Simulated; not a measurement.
# O12Mo4, r2SCAN: a self-consistent calculation at fixed positions

Program: an electronic-structure code (development build), plane waves with its own PAW datasets. The cell is strained, with displaced atoms. It was generated, and needn't be a real material. It carries a charge of +1 e.

## Input

Lengths are in Å, energies in eV and positions fractional. Keys for the starting density, mixing and convergence are left out.

```yaml
crystal:
  lattice:
    - [13.424415, -0.050772, 0.05075]
    - [-0.013566, 3.607903, 0.018232]
    - [0.014515, 0.019516, 3.871223]
  atoms:
    - { symbol: O, position: [0.098512, 0.241844, 0.568316] }
    - { symbol: O, position: [0.397811, 0.73202, 0.055839] }
    - { symbol: O, position: [0.600621, 0.258216, 0.933886] }
    - { symbol: O, position: [0.902476, 0.758394, 0.433433] }
    - { symbol: O, position: [0.227302, 0.247094, 0.016223] }
    - { symbol: O, position: [0.270901, 0.749072, 0.515999] }
    - { symbol: O, position: [0.730104, 0.253897, 0.491698] }
    - { symbol: O, position: [0.770165, 0.738113, 0.985684] }
    - { symbol: O, position: [0.436683, 0.250223, 0.511438] }
    - { symbol: O, position: [0.0635, 0.751724, 0.018081] }
    - { symbol: O, position: [0.937564, 0.244214, 0.975867] }
    - { symbol: O, position: [0.564508, 0.75706, 0.473483] }
    - { symbol: Mo, position: [0.099456, 0.256426, 0.079664] }
    - { symbol: Mo, position: [0.403048, 0.76212, 0.586864] }
    - { symbol: Mo, position: [0.599069, 0.236844, 0.40721] }
    - { symbol: Mo, position: [0.901463, 0.748317, 0.911696] }
kpoints:
  mp_grid: { grid: [2, 5, 5], shift: [0.5, 0.0, 0.5] }
magnetization:
  spin_polarized: false
scf:
  occupations: { method: fermi_dirac }
  lower_state_search: "off"
hamiltonian:
  pseudopotentials: { kind: paw }
  xc: r2scan
total_charge: 1
basis:
  ecutwfc: 500
```

## Result

- Free energy: -26699.0929 eV per cell, -1668.6933 eV per atom (its zero depends on the PAW datasets)
- Energy extrapolated to zero smearing: -26699.0045 eV per cell
- Valence electrons: 127
- k-points at the start of the run: 25
- Spin: not polarised

Electrons near each atom are the smooth valence density's integral over a sphere (radii in Å: O 0.95, Mo 1.40). The spheres may overlap, only waves up to 11 Å⁻¹ are summed, and the values aren't ionic charges.

| Atom | Electrons |
|---|---|
| O 1 | 5.71 |
| O 2 | 5.72 |
| O 3 | 5.72 |
| O 4 | 5.71 |
| O 5 | 5.60 |
| O 6 | 5.52 |
| O 7 | 5.53 |
| O 8 | 5.54 |
| O 9 | 5.89 |
| O 10 | 5.89 |
| O 11 | 5.89 |
| O 12 | 5.90 |
| Mo 13 | 13.84 |
| Mo 14 | 13.75 |
| Mo 15 | 13.78 |
| Mo 16 | 13.71 |

Long-wave Fourier components of the smooth valence density, as the integral over the cell of the density times exp(-iG·r), in electrons:

| h k l | d, Å | Re | Im |
|---|---|---|---|
| 1 0 0 | 13.424 | 0.17 | 0.03 |
| 2 0 0 | 6.712 | 16.4 | -0.36 |
| 3 0 0 | 4.475 | 0.28 | -0.13 |
| 0 0 1 | 3.871 | 0.47 | 0.41 |
| 1 0 1 | 3.727 | 30.8 | 0.58 |
| 1 0 -1 | 3.712 | 30.3 | -1.19 |
| 0 1 0 | 3.608 | 0.70 | -0.04 |
| 1 -1 0 | 3.491 | -0.43 | 0.05 |
| 1 1 0 | 3.477 | -0.42 | -0.09 |
| 2 0 1 | 3.364 | -11.5 | -0.48 |
| 4 0 0 | 3.356 | -25.3 | 0.57 |
| 2 0 -1 | 3.342 | 10.9 | -0.42 |
| 2 -1 0 | 3.188 | 39.6 | -0.39 |
| 2 1 0 | 3.168 | -37.6 | -0.13 |

This state isn't known to be the ground state.
